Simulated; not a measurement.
# MgCNi3, PBE with spin-orbit coupling: a self-consistent calculation at fixed positions

Program: an electronic-structure code (development build), plane waves with its own PAW datasets. The cell matches entry 1100063 of the Crystallography Open Database, at 1.048 times its volume per atom.

## Input

Lengths are in Å, energies in eV and positions fractional. Keys for the starting density, mixing and convergence are left out.

```yaml
crystal:
  lattice:
    - [3.868378, 0.0, 0.0]
    - [0.0, 3.868378, 0.0]
    - [0.0, 0.0, 3.868378]
  atoms:
    - { symbol: Mg, position: [0.0, 0.0, 0.0] }
    - { symbol: C, position: [0.5, 0.5, 0.5] }
    - { symbol: Ni, position: [0.0, 0.5, 0.5], spin: 2, spin_axis: [0.0, 0.0, 1.0] }
    - { symbol: Ni, position: [0.5, 0.0, 0.5], spin: 2, spin_axis: [0.0, 0.0, 1.0] }
    - { symbol: Ni, position: [0.5, 0.5, 0.0], spin: 2, spin_axis: [0.0, 0.0, 1.0] }
kpoints:
  mp_grid: { grid: [5, 5, 5], shift: [0.0, 0.0, 0.0] }
magnetization:
  noncollinear: true
  spin_orbit: true
scf:
  occupations: { method: fermi_dirac }
hamiltonian:
  pseudopotentials: { kind: paw_fr }
  xc: pbe
basis:
  ecutwfc: 420
```

## Result

- Free energy: -19695.5760 eV per cell, -3939.1152 eV per atom (its zero depends on the PAW datasets)
- Energy extrapolated to zero smearing: -19695.5058 eV per cell
- Valence electrons: 68
- k-points at the start of the run: 18
- Spin: spinor wavefunctions, with every site's spin moment under 0.01 μB

Electrons near each atom are the smooth valence density's integral over a sphere (radii in Å: Mg 1.40, C 1.06, Ni 1.38). The spheres may overlap, only waves up to 11 Å⁻¹ are summed, and the values aren't ionic charges.

| Atom | Electrons |
|---|---|
| Mg 1 | 9.16 |
| C 2 | 4.01 |
| Ni 3 | 18.06 |
| Ni 4 | 18.06 |
| Ni 5 | 18.06 |

Long-wave Fourier components of the smooth valence density, as its integral over the cell times exp(-iG·r), in electrons:

| h k l | d, Å | Re | Im |
|---|---|---|---|
| 0 0 1 | 3.868 | -10.0 | 0.00 |
| 0 1 0 | 3.868 | -10.0 | 0.00 |
| 1 0 0 | 3.868 | -10.0 | 0.00 |
| 0 1 1 | 2.735 | -4.14 | 0.00 |
| 0 1 -1 | 2.735 | -4.14 | 0.00 |
| 1 0 1 | 2.735 | -4.14 | 0.00 |
| 1 0 -1 | 2.735 | -4.14 | 0.00 |
| 1 1 0 | 2.735 | -4.14 | 0.00 |
| 1 -1 0 | 2.735 | -4.14 | 0.00 |
| 1 1 1 | 2.233 | 38.7 | 0.00 |
| 1 1 -1 | 2.233 | 38.7 | 0.00 |
| 1 -1 1 | 2.233 | 38.7 | 0.00 |
| 1 -1 -1 | 2.233 | 38.7 | 0.00 |
| 0 0 2 | 1.934 | 37.2 | 0.00 |

This state isn't known to be the ground state.
